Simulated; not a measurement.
# ZrK2B2O6, PBE: a self-consistent calculation at fixed positions

Program: an electronic-structure code (development build), plane waves with its own PAW datasets. The cell matches entry 4331426 of the Crystallography Open Database, at 1.012 times its volume per atom.

## Input

Lengths are in Å, energies in eV and positions fractional. Keys for the starting density, mixing and convergence are left out.

```yaml
crystal:
  lattice:
    - [2.651753, 4.592969, 0.0]
    - [-2.651753, 4.592969, 0.0]
    - [0.0, -3.061979, 5.861996]
  atoms:
    - { symbol: Zr, position: [0.0, 0.0, 0.0] }
    - { symbol: K, position: [0.20963, 0.20963, 0.62889] }
    - { symbol: K, position: [0.79037, 0.79037, 0.37111] }
    - { symbol: B, position: [0.4033, 0.4034, 0.21] }
    - { symbol: B, position: [0.5967, 0.5966, 0.79] }
    - { symbol: O, position: [0.25359, 0.25359, 0.21267] }
    - { symbol: O, position: [0.70549, 0.25359, 0.21267] }
    - { symbol: O, position: [0.25359, 0.70549, 0.21267] }
    - { symbol: O, position: [0.29451, 0.74641, 0.78733] }
    - { symbol: O, position: [0.74641, 0.74641, 0.78733] }
    - { symbol: O, position: [0.74641, 0.29451, 0.78733] }
kpoints:
  mp_grid: { grid: [4, 4, 3], shift: [0.5, 0.5, 0.0] }
magnetization:
  spin_polarized: false
scf:
  occupations: { method: fermi_dirac }
  lower_state_search: "off"
hamiltonian:
  pseudopotentials: { kind: paw }
  xc: pbe
basis:
  ecutwfc: 420
```

## Result

- Free energy: -10989.8556 eV per cell, -999.0778 eV per atom (its zero depends on the PAW datasets)
- Energy extrapolated to zero smearing: -10989.8556 eV per cell
- Valence electrons: 72
- k-points at the start of the run: 24
- Spin: not polarised

Electrons near each atom are the smooth valence density's integral over a sphere (radii in Å: Zr 1.40, K 1.40, B 1.15, O 0.95). The spheres may overlap, only waves up to 11 Å⁻¹ are summed, and the values aren't ionic charges.

| Atom | Electrons |
|---|---|
| Zr 1 | 10.34 |
| K 2 | 7.88 |
| K 3 | 7.88 |
| B 4 | 5.23 |
| B 5 | 5.23 |
| O 6 | 5.89 |
| O 7 | 5.89 |
| O 8 | 5.89 |
| O 9 | 5.89 |
| O 10 | 5.89 |
| O 11 | 5.89 |

Long-wave Fourier components of the smooth valence density, as its integral over the cell times exp(-iG·r), in electrons:

| h k l | d, Å | Re | Im |
|---|---|---|---|
| 0 0 1 | 5.862 | 8.24 | 0.00 |
| 0 1 0 | 4.444 | 5.02 | 0.00 |
| 1 0 0 | 4.444 | 5.02 | 0.00 |
| 1 1 -1 | 4.444 | 5.02 | 0.00 |
| 0 1 -1 | 4.071 | 7.60 | 0.00 |
| 1 1 0 | 4.071 | 7.61 | 0.00 |
| 1 0 -1 | 4.071 | 7.61 | 0.00 |
| 0 1 1 | 3.176 | -0.32 | 0.00 |
| 1 0 1 | 3.176 | -0.32 | 0.00 |
| 1 1 -2 | 3.176 | -0.32 | 0.00 |
| 0 0 2 | 2.931 | -20.9 | 0.00 |
| 0 1 -2 | 2.792 | 23.0 | 0.00 |
| 1 1 1 | 2.792 | 23.0 | 0.00 |
| 1 0 -2 | 2.792 | 23.0 | 0.00 |

This state isn't known to be the ground state.
